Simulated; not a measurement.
# Pb3Th, r2SCAN: a self-consistent calculation at fixed positions

Program: an electronic-structure code (development build), plane waves with its own PAW datasets. The cell is a crystal's, with a point defect. It was generated, and needn't be a real material.

## Input

Lengths are in Å, energies in eV and positions fractional. Keys for the starting density, mixing and convergence are left out.

```yaml
crystal:
  lattice:
    - [4.951277, -0.027663, -0.043894]
    - [-0.027663, 4.990743, 0.024305]
    - [-0.043894, 0.024305, 4.931499]
  atoms:
    - { symbol: Pb, position: [0.973698, 0.014424, 0.007927] }
    - { symbol: Pb, position: [0.993704, 0.489235, 0.486103] }
    - { symbol: Th, position: [0.481866, 0.009665, 0.520959] }
    - { symbol: Pb, position: [0.492336, 0.496907, 0.990999] }
kpoints:
  mp_grid: { grid: [4, 4, 4], shift: [0.5, 0.5, 0.5] }
magnetization:
  spin_polarized: false
scf:
  occupations: { method: fermi_dirac, width: 0.1294 }
  lower_state_search: "off"
hamiltonian:
  pseudopotentials: { kind: paw }
  xc: r2scan
basis:
  ecutwfc: 500
```

## Result

- Free energy: -49008.4200 eV per cell, -12252.1050 eV per atom (its zero depends on the PAW datasets)
- Energy extrapolated to zero smearing: -49008.3395 eV per cell
- Valence electrons: 54
- k-points at the start of the run: 32
- Spin: not polarised

Electrons near each atom are the smooth valence density's integral over a sphere (radii in Å: Pb 1.40, Th 1.40). The spheres may overlap, only waves up to 11 Å⁻¹ are summed, and the values aren't ionic charges.

| Atom | Electrons |
|---|---|
| Pb 1 | 12.07 |
| Pb 2 | 12.07 |
| Th 3 | 8.44 |
| Pb 4 | 12.07 |

Long-wave Fourier components of the smooth valence density, as its integral over the cell times exp(-iG·r), in electrons:

| h k l | d, Å | Re | Im |
|---|---|---|---|
| 0 1 0 | 4.990 | -3.33 | -2.40 |
| 1 0 0 | 4.950 | 3.22 | 0.83 |
| 0 0 1 | 4.931 | 3.40 | 0.13 |
| 1 -1 0 | 3.534 | 3.60 | 1.83 |
| 1 0 -1 | 3.525 | -4.15 | 3.56 |
| 0 1 1 | 3.525 | 3.75 | 0.44 |
| 1 1 0 | 3.495 | 3.84 | 0.07 |
| 0 1 -1 | 3.491 | 3.84 | -0.54 |
| 1 0 1 | 3.463 | -3.79 | -1.10 |
| 1 -1 -1 | 2.899 | 24.6 | 2.21 |
| 1 1 -1 | 2.859 | 24.6 | 1.72 |
| 1 -1 1 | 2.846 | 24.3 | 2.61 |
| 1 1 1 | 2.844 | 24.3 | 2.14 |
| 0 2 0 | 2.495 | 20.2 | -0.36 |

This state isn't known to be the ground state.
